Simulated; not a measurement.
# H2Al2B2, a composed functional: a self-consistent calculation at fixed positions

Program: an electronic-structure code (development build), plane waves with its own PAW datasets. The cell is a known structure type with other elements put in, at an estimated volume, with no exact symmetry. It was generated, and needn't be a real material.

## Input

Lengths are in Å, energies in eV and positions fractional. Keys for the starting density, mixing and convergence are left out.

```yaml
crystal:
  lattice:
    - [2.99586902, 0.0519493, -0.13087928]
    - [1.38511461, -6.24527073, 0.05194328]
    - [0.12680799, 0.05236877, -2.6805766]
  atoms:
    - { symbol: H, position: [0.93105, 0.17835, 0.754143] }
    - { symbol: H, position: [0.073811, 0.825495, 0.236361] }
    - { symbol: Al, position: [0.302716, 0.3957, 0.285906] }
    - { symbol: Al, position: [0.724537, 0.596137, 0.693873] }
    - { symbol: B, position: [0.463638, 0.079676, 0.224733] }
    - { symbol: B, position: [0.539171, 0.924399, 0.732669] }
kpoints:
  mp_grid: { grid: [6, 3, 7], shift: [0.5, 0.5, 0.5] }
magnetization:
  spin_polarized: false
scf:
  occupations: { method: fermi_dirac, width: 0.0538 }
  lower_state_search: "off"
hamiltonian:
  pseudopotentials: { kind: paw }
  xc: { exchange: { pbe: 0.57, slater: 0.43 }, correlation: pbe }
basis:
  ecutwfc: 420
```

## Result

- Free energy: -1370.0706 eV per cell, -228.3451 eV per atom (its zero depends on the PAW datasets)
- Energy extrapolated to zero smearing: -1370.0633 eV per cell
- Valence electrons: 14
- k-points at the start of the run: 63
- Spin: not polarised

Electrons near each atom are the smooth valence density's integral over a sphere (radii in Å: H 0.66, Al 1.40, B 1.15). The spheres may overlap, only waves up to 11 Å⁻¹ are summed, and the values aren't ionic charges.

| Atom | Electrons |
|---|---|
| H 1 | 0.49 |
| H 2 | 0.49 |
| Al 3 | 2.96 |
| Al 4 | 2.89 |
| B 5 | 3.12 |
| B 6 | 3.07 |

Long-wave Fourier components of the smooth valence density, as its integral over the cell times exp(-iG·r), in electrons:

| h k l | d, Å | Re | Im |
|---|---|---|---|
| 0 1 0 | 6.265 | 1.83 | -0.16 |
| 0 2 0 | 3.133 | 1.27 | -0.01 |
| 1 0 0 | 2.925 | -1.85 | 0.02 |
| 1 1 0 | 2.883 | -2.02 | 0.06 |
| 0 0 1 | 2.671 | -0.07 | -0.02 |
| 0 1 -1 | 2.490 | 0.44 | -0.12 |
| 1 -1 0 | 2.467 | -1.22 | -0.03 |
| 0 1 1 | 2.426 | 0.03 | -0.10 |
| 1 2 0 | 2.392 | -1.34 | 0.07 |
| 0 3 0 | 2.088 | -0.83 | 0.00 |
| 1 0 1 | 2.075 | -0.48 | -0.04 |
| 0 2 -1 | 2.070 | 0.45 | -0.12 |
| 1 1 1 | 2.041 | 0.52 | 0.04 |
| 0 2 1 | 1.998 | -0.37 | -0.09 |

This state isn't known to be the ground state.
